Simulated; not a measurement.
# Ca2Ni2N2Si2Te2Zr2, r2SCAN +U: a self-consistent calculation at fixed positions

Program: an electronic-structure code (development build), plane waves with its own PAW datasets. The cell is a stack of two films. It was generated, and needn't be a real material.

## Input

Lengths are in Å, energies in eV and positions fractional. Keys for the starting density, mixing and convergence are left out.

```yaml
crystal:
  lattice:
    - [3.685484, -0.00065, 0.00863]
    - [-0.00065, 3.684264, -0.01614]
    - [0.038611, -0.072208, 16.451323]
  atoms:
    - { symbol: Ca, position: [0.832621, 0.63672, 0.163378] }
    - { symbol: Ca, position: [0.761202, 0.578463, 0.355683] }
    - { symbol: Ni, position: [0.284474, 0.054752, 0.053382], spin: 2.0 }
    - { symbol: Ni, position: [0.30621, 0.141563, 0.267136], spin: 2.0 }
    - { symbol: "N", position: [0.803455, 0.072001, 0.060407] }
    - { symbol: "N", position: [0.329106, 0.615695, 0.260047] }
    - { symbol: Si, position: [0.107598, 0.7218, 0.706551] }
    - { symbol: Si, position: [0.535593, 0.211012, 0.718786] }
    - { symbol: Te, position: [0.138739, 0.228646, 0.51516] }
    - { symbol: Te, position: [0.576134, 0.710868, 0.908027] }
    - { symbol: Zr, position: [0.024352, 0.208983, 0.837815] }
    - { symbol: Zr, position: [0.561009, 0.781018, 0.59322] }
kpoints:
  mp_grid: { grid: [5, 5, 2], shift: [0.0, 0.0, 0.0] }
magnetization:
  spin_polarized: true
scf:
  occupations: { method: fermi_dirac }
  lower_state_search: "off"
hamiltonian:
  pseudopotentials: { kind: paw }
  xc: r2scan
  hubbard:
    projectors: all-electron-ortho-atomic
    sites: [{ species: Ni, l: d, u_eff: 1.4 }]
basis:
  ecutwfc: 500
```

## Result

- Free energy: -39766.2515 eV per cell, -3313.8543 eV per atom (its zero depends on the PAW datasets)
- Energy extrapolated to zero smearing: -39766.1923 eV per cell
- Valence electrons: 130
- k-points at the start of the run: 26
- Spin: collinear
- Total spin moment of the cell: about 2.3 μB

Electrons near each atom are the smooth valence density's integral over a sphere (radii in Å: Ca 1.40, Ni 1.38, N 1.02, Si 1.40, Te 1.40, Zr 1.40). The spheres may overlap, only waves up to 11 Å⁻¹ are summed, and the values aren't ionic charges. The spin moments are the program's own, from other spheres that don't overlap.

| Atom | Electrons | Spin moment, μB |
|---|---|---|
| Ca 1 | 8.60 | 0.01 |
| Ca 2 | 8.56 | -0.01 |
| Ni 3 | 18.00 | 0.98 |
| Ni 4 | 18.24 | 0.53 |
| N 5 | 4.82 | 0.43 |
| N 6 | 4.98 | 0.18 |
| Si 7 | 3.65 | 0.00 |
| Si 8 | 3.65 | 0.00 |
| Te 9 | 14.38 | 0.00 |
| Te 10 | 14.34 | 0.03 |
| Zr 11 | 10.20 | 0.02 |
| Zr 12 | 10.31 | -0.01 |

Long-wave Fourier components of the smooth valence density, as its integral over the cell times exp(-iG·r), in electrons:

| h k l | d, Å | Re | Im |
|---|---|---|---|
| 0 0 1 | 16.451 | 10.4 | -12.4 |
| 0 0 2 | 8.225 | 2.63 | -1.76 |
| 0 0 3 | 5.484 | -2.95 | 21.1 |
| 0 0 4 | 4.113 | 6.63 | -28.7 |
| 1 0 0 | 3.686 | -7.75 | -18.4 |
| 0 1 0 | 3.684 | 16.0 | -7.65 |
| 0 1 -1 | 3.602 | 20.0 | 8.36 |
| 1 0 1 | 3.600 | -18.1 | 2.29 |
| 1 0 -1 | 3.593 | 6.96 | -1.13 |
| 0 1 1 | 3.588 | 5.61 | 2.62 |
| 0 1 -2 | 3.373 | 9.75 | 13.2 |
| 1 0 2 | 3.369 | -5.68 | -0.45 |
| 1 0 -2 | 3.357 | 8.57 | 0.70 |
| 0 1 2 | 3.351 | 10.3 | -13.0 |

This state isn't known to be the ground state.
